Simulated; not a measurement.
# Si2Os2Nd, PBE: a self-consistent calculation at fixed positions

Program: an electronic-structure code (development build), plane waves with its own PAW datasets. The cell is strained, with displaced atoms. It was generated, and needn't be a real material.

## Input

Lengths are in Å, energies in eV and positions fractional. Keys for the starting density, mixing and convergence are left out.

```yaml
crystal:
  lattice:
    - [0.01528, 4.085387, 0.016417]
    - [4.088197, 0.01528, 0.014541]
    - [2.034489, 2.030858, -4.807778]
  atoms:
    - { symbol: Si, position: [0.377579, 0.387106, 0.19892] }
    - { symbol: Si, position: [0.554671, 0.693989, 0.751537] }
    - { symbol: Os, position: [0.825948, 0.237083, 0.463678] }
    - { symbol: Os, position: [0.249765, 0.863317, 0.461028] }
    - { symbol: Nd, position: [0.928389, 0.982205, 0.03852] }
kpoints:
  mp_grid: { grid: [5, 5, 4], shift: [0.5, 0.0, 0.5] }
magnetization:
  spin_polarized: false
scf:
  occupations: { method: fermi_dirac }
  lower_state_search: "off"
hamiltonian:
  pseudopotentials: { kind: paw }
  xc: pbe
basis:
  ecutwfc: 420
```

## Result

- Free energy: -31369.0116 eV per cell, -6273.8023 eV per atom (its zero depends on the PAW datasets)
- Energy extrapolated to zero smearing: -31368.7733 eV per cell
- Valence electrons: 54
- k-points at the start of the run: 50
- Spin: not polarised

Electrons near each atom are the smooth valence density's integral over a sphere (radii in Å: Si 1.40, Os 1.40, Nd 1.40). The spheres may overlap, only waves up to 11 Å⁻¹ are summed, and the values aren't ionic charges.

| Atom | Electrons |
|---|---|
| Si 1 | 4.98 |
| Si 2 | 4.24 |
| Os 3 | 15.54 |
| Os 4 | 15.59 |
| Nd 5 | 11.78 |

Long-wave Fourier components of the smooth valence density, as its integral over the cell times exp(-iG·r), in electrons:

| h k l | d, Å | Re | Im |
|---|---|---|---|
| 0 0 1 | 4.823 | -14.1 | -8.33 |
| 0 1 0 | 3.774 | 14.6 | -1.21 |
| 1 0 0 | 3.773 | 9.64 | 1.76 |
| 0 1 1 | 3.754 | -3.38 | -0.10 |
| 1 0 1 | 3.751 | 0.53 | 0.89 |
| 1 1 1 | 2.901 | -8.65 | 7.73 |
| 1 -1 0 | 2.879 | -6.55 | 1.85 |
| 1 0 -1 | 2.537 | 1.31 | 4.91 |
| 0 1 -1 | 2.536 | 0.50 | 4.59 |
| 0 1 2 | 2.519 | 10.4 | -0.88 |
| 1 0 2 | 2.517 | 9.29 | 1.09 |
| 1 1 0 | 2.498 | 16.4 | -4.98 |
| 1 1 2 | 2.474 | 19.5 | -0.73 |
| 1 -1 -1 | 2.473 | 16.1 | 0.95 |

This state isn't known to be the ground state.
